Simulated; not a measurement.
# PLa, LDA with spin-orbit coupling: a self-consistent calculation at fixed positions

Program: an electronic-structure code (development build), plane waves with its own PAW datasets. The cell matches entry 1538844 of the Crystallography Open Database, at 0.994 times its volume per atom.

## Input

Lengths are in Å, energies in eV and positions fractional. Keys for the starting density, mixing and convergence are left out.

```yaml
crystal:
  lattice:
    - [0.0, 3.00611931, 3.00611931]
    - [3.00611931, 0.0, 3.00611931]
    - [3.00611931, 3.00611931, 0.0]
  atoms:
    - { symbol: P, position: [0.5, 0.5, 0.5] }
    - { symbol: La, position: [0.0, 0.0, 0.0] }
kpoints:
  mp_grid: { grid: [5, 5, 5], shift: [0.0, 0.0, 0.0] }
magnetization:
  noncollinear: true
  spin_orbit: true
scf:
  occupations: { method: fermi_dirac }
hamiltonian:
  pseudopotentials: { kind: paw_fr }
  xc: lda
basis:
  ecutwfc: 420
```

## Result

- Free energy: -6810.3181 eV per cell, -3405.1590 eV per atom (its zero depends on the PAW datasets)
- Energy extrapolated to zero smearing: -6810.3075 eV per cell
- Valence electrons: 16
- k-points at the start of the run: 10
- Spin: spinor wavefunctions, with every site's spin moment under 0.01 μB

Electrons near each atom are the smooth valence density's integral over a sphere (radii in Å: P 1.39, La 1.40). The spheres may overlap, only waves up to 11 Å⁻¹ are summed, and the values aren't ionic charges.

| Atom | Electrons |
|---|---|
| P 1 | 4.51 |
| La 2 | 8.19 |

Long-wave Fourier components of the smooth valence density, as its integral over the cell times exp(-iG·r), in electrons:

| h k l | d, Å | Re | Im |
|---|---|---|---|
| 1 1 1 | 3.471 | 2.56 | 0.00 |
| 0 0 1 | 3.471 | 2.56 | 0.00 |
| 0 1 0 | 3.471 | 2.56 | 0.00 |
| 1 0 0 | 3.471 | 2.56 | 0.00 |
| 0 1 1 | 3.006 | 5.85 | 0.00 |
| 1 0 1 | 3.006 | 5.85 | 0.00 |
| 1 1 0 | 3.006 | 5.85 | 0.00 |
| 1 2 1 | 2.126 | 2.24 | 0.00 |
| 2 1 1 | 2.126 | 2.24 | 0.00 |
| 0 1 -1 | 2.126 | 2.24 | 0.00 |
| 1 0 -1 | 2.126 | 2.24 | 0.00 |
| 1 1 2 | 2.126 | 2.24 | 0.00 |
| 1 -1 0 | 2.126 | 2.24 | 0.00 |
| 0 2 1 | 1.813 | 0.91 | 0.00 |

This state isn't known to be the ground state.
